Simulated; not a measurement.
# SiH2, PBE: a self-consistent calculation at fixed positions

Program: an electronic-structure code (development build), plane waves with its own PAW datasets. The system is an isolated atom, molecule or cluster in a periodic box.

## Input

Lengths are in Å, energies in eV and positions fractional. Keys for the starting density, mixing and convergence are left out.

```yaml
crystal:
  lattice:
    - [10.144809, 0.0, 0.0]
    - [0.0, 9.225278, 0.0]
    - [0.0, 0.0, 8.797808]
  atoms:
    - { symbol: Si, position: [0.530985724, 0.55397339, 0.461325332], spin: 3.0 }
    - { symbol: H, position: [0.394528472, 0.519467096, 0.482058904], spin: 0.6 }
    - { symbol: H, position: [0.605471528, 0.44602661, 0.538674668], spin: 0.6 }
kpoints:
  mp_grid: { grid: [1, 1, 1], shift: [0.0, 0.0, 0.0] }
magnetization:
  spin_polarized: true
scf:
  occupations: { method: fermi_dirac }
  lower_state_search: "off"
hamiltonian:
  pseudopotentials: { kind: paw }
  xc: pbe
basis:
  ecutwfc: 420
```

## Result

- Free energy: -664.5484 eV per cell, -221.5161 eV per atom (its zero depends on the PAW datasets)
- Valence electrons: 6
- Spin: collinear, with every site's spin moment under 0.01 μB

Electrons near each atom are the smooth valence density's integral over a sphere (radii in Å: Si 1.40, H 0.66). The spheres may overlap, only waves up to 11 Å⁻¹ are summed, and the values aren't ionic charges.

| Atom | Electrons |
|---|---|
| Si 1 | 3.41 |
| H 2 | 0.76 |
| H 3 | 0.76 |

Long-wave Fourier components of the smooth valence density, as its integral over the cell times exp(-iG·r), in electrons:

| h k l | d, Å | Re | Im |
|---|---|---|---|
| 1 0 0 | 10.145 | -4.98 | 0.71 |
| 0 1 0 | 9.225 | -5.07 | 0.99 |
| 0 0 1 | 8.798 | -5.22 | -0.74 |
| 1 1 0 | 6.825 | 4.20 | -1.41 |
| 1 -1 0 | 6.825 | 4.19 | 0.36 |
| 1 0 1 | 6.647 | 4.30 | 0.09 |
| 1 0 -1 | 6.647 | 4.35 | -1.22 |
| 0 1 1 | 6.367 | 4.94 | -0.23 |
| 0 1 -1 | 6.367 | 3.95 | -1.34 |
| 1 1 1 | 5.393 | -4.08 | 0.74 |
| 1 1 -1 | 5.393 | -3.35 | 1.49 |
| 1 -1 1 | 5.393 | -3.16 | -0.90 |
| 1 -1 -1 | 5.393 | -4.10 | 0.33 |
| 2 0 0 | 5.072 | 2.65 | -0.99 |

This state isn't known to be the ground state.
